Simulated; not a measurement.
# Cd8Ti4, PBE with spin-orbit coupling: a self-consistent calculation at fixed positions

Program: an electronic-structure code (development build), plane waves with its own PAW datasets. The cell is a known structure type with other elements put in, at an estimated volume. It was generated, and needn't be a real material.

## Input

Lengths are in Å, energies in eV and positions fractional. Keys for the starting density, mixing and convergence are left out.

```yaml
crystal:
  lattice:
    - [2.77469, 4.805903, 0.0]
    - [-2.77469, 4.805903, 0.0]
    - [0.0, 0.0, 9.114518]
  atoms:
    - { symbol: Cd, position: [0.0, 0.0, 0.0] }
    - { symbol: Cd, position: [0.0, 0.0, 0.5] }
    - { symbol: Cd, position: [0.82786, 0.82786, 0.25] }
    - { symbol: Cd, position: [0.17214, 0.65572, 0.75] }
    - { symbol: Cd, position: [0.34428, 0.82786, 0.25] }
    - { symbol: Cd, position: [0.17214, 0.17214, 0.75] }
    - { symbol: Cd, position: [0.82786, 0.34428, 0.25] }
    - { symbol: Cd, position: [0.65572, 0.17214, 0.75] }
    - { symbol: Ti, position: [0.3333, 0.3334, 0.06398] }
    - { symbol: Ti, position: [0.6666, 0.6667, 0.56398] }
    - { symbol: Ti, position: [0.3333, 0.3334, 0.43602] }
    - { symbol: Ti, position: [0.6667, 0.6667, 0.93602] }
kpoints:
  mp_grid: { grid: [4, 4, 2], shift: [0.0, 0.0, 0.0] }
magnetization:
  noncollinear: true
  spin_orbit: true
scf:
  occupations: { method: fermi_dirac }
hamiltonian:
  pseudopotentials: { kind: paw_fr }
  xc: pbe
basis:
  ecutwfc: 420
```

## Result

- Free energy: -76053.9103 eV per cell, -6337.8259 eV per atom (its zero depends on the PAW datasets)
- Energy extrapolated to zero smearing: -76053.6179 eV per cell
- Valence electrons: 208
- k-points at the start of the run: 14
- Spin: spinor wavefunctions, with every site's spin moment under 0.01 μB

Electrons near each atom are the smooth valence density's integral over a sphere (radii in Å: Cd 1.40, Ti 1.40). The spheres may overlap, only waves up to 11 Å⁻¹ are summed, and the values aren't ionic charges.

| Atom | Electrons |
|---|---|
| Cd 1 | 18.91 |
| Cd 2 | 18.91 |
| Cd 3 | 18.95 |
| Cd 4 | 18.95 |
| Cd 5 | 18.95 |
| Cd 6 | 18.95 |
| Cd 7 | 18.95 |
| Cd 8 | 18.95 |
| Ti 9 | 10.47 |
| Ti 10 | 10.47 |
| Ti 11 | 10.47 |
| Ti 12 | 10.47 |

Long-wave Fourier components of the smooth valence density, as its integral over the cell times exp(-iG·r), in electrons:

| h k l | d, Å | Re | Im |
|---|---|---|---|
| 0 1 0 | 4.806 | 27.4 | 0.01 |
| 1 0 0 | 4.806 | 27.4 | 0.00 |
| 1 1 0 | 4.806 | 27.4 | 0.00 |
| 0 0 2 | 4.557 | -40.3 | 0.00 |
| 0 1 1 | 4.251 | 17.9 | 0.00 |
| 0 1 -1 | 4.251 | -17.9 | 0.00 |
| 1 0 1 | 4.251 | 17.9 | 0.00 |
| 1 0 -1 | 4.251 | -17.9 | 0.00 |
| 1 1 1 | 4.251 | -17.9 | 0.00 |
| 1 1 -1 | 4.251 | 17.9 | 0.00 |
| 0 1 2 | 3.307 | 6.98 | 0.00 |
| 0 1 -2 | 3.307 | 6.98 | 0.00 |
| 1 0 2 | 3.307 | 6.98 | 0.00 |
| 1 0 -2 | 3.307 | 6.99 | 0.00 |

A later search on this cell and these settings reached a state 28 meV per atom lower, so the state above isn't the ground state.
